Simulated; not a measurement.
# Ge2Co2Nd, PBE: a self-consistent calculation at fixed positions

Program: an electronic-structure code (development build), plane waves with its own PAW datasets. The cell is a known structure type with other elements put in, at an estimated volume. It was generated, and needn't be a real material.

## Input

Lengths are in Å, energies in eV and positions fractional. Keys for the starting density, mixing and convergence are left out.

```yaml
crystal:
  lattice:
    - [0.0, 4.06637524, 0.0]
    - [4.06637524, 0.0, 0.0]
    - [2.03318762, 2.03318762, -5.52715533]
  atoms:
    - { symbol: Ge, position: [0.375, 0.375, 0.25] }
    - { symbol: Ge, position: [0.625, 0.625, 0.75] }
    - { symbol: Co, position: [0.75, 0.25, 0.5] }
    - { symbol: Co, position: [0.25, 0.75, 0.5] }
    - { symbol: Nd, position: [0.0, 0.0, 0.0] }
kpoints:
  mp_grid: { grid: [5, 5, 3], shift: [0.5, 0.5, 0.5] }
magnetization:
  spin_polarized: true
scf:
  occupations: { method: cold, width: 0.1922 }
hamiltonian:
  pseudopotentials: { kind: paw }
  xc: pbe
basis:
  ecutwfc: 420
```

## Result

- Free energy: -26175.6106 eV per cell, -5235.1221 eV per atom (its zero depends on the PAW datasets)
- Energy extrapolated to zero smearing: -26175.6156 eV per cell
- Valence electrons: 76
- k-points at the start of the run: 24
- Spin: collinear
- Total spin moment of the cell: about 3.5 μB

Electrons near each atom are the smooth valence density's integral over a sphere (radii in Å: Ge 1.40, Co 1.39, Nd 1.40). The spheres may overlap, only waves up to 11 Å⁻¹ are summed, and the values aren't ionic charges. The spin moments are the program's own, from other spheres that don't overlap.

| Atom | Electrons | Spin moment, μB |
|---|---|---|
| Ge 1 | 13.09 | -0.01 |
| Ge 2 | 13.09 | -0.01 |
| Co 3 | 16.59 | 0.02 |
| Co 4 | 16.59 | 0.02 |
| Nd 5 | 11.59 | 3.28 |

Long-wave Fourier components of the smooth valence density, as its integral over the cell times exp(-iG·r), in electrons:

| h k l | d, Å | Re | Im |
|---|---|---|---|
| 0 0 1 | 5.527 | -20.1 | 0.00 |
| 0 1 0 | 3.816 | -6.96 | 0.00 |
| 0 1 1 | 3.816 | -6.96 | 0.00 |
| 1 0 0 | 3.816 | -6.96 | 0.00 |
| 1 0 1 | 3.816 | -6.96 | 0.00 |
| 1 1 1 | 2.875 | 0.38 | 0.00 |
| 1 -1 0 | 2.875 | 0.38 | 0.00 |
| 0 0 2 | 2.764 | 11.4 | 0.00 |
| 0 1 2 | 2.731 | 18.7 | 0.00 |
| 0 1 -1 | 2.731 | 18.7 | 0.00 |
| 1 0 2 | 2.731 | 18.7 | 0.00 |
| 1 0 -1 | 2.731 | 18.7 | 0.00 |
| 1 1 0 | 2.551 | 28.1 | 0.00 |
| 1 1 2 | 2.551 | 28.1 | 0.00 |

This state isn't known to be the ground state. An open f shell has many self-consistent states, and a run often ends in a higher one.
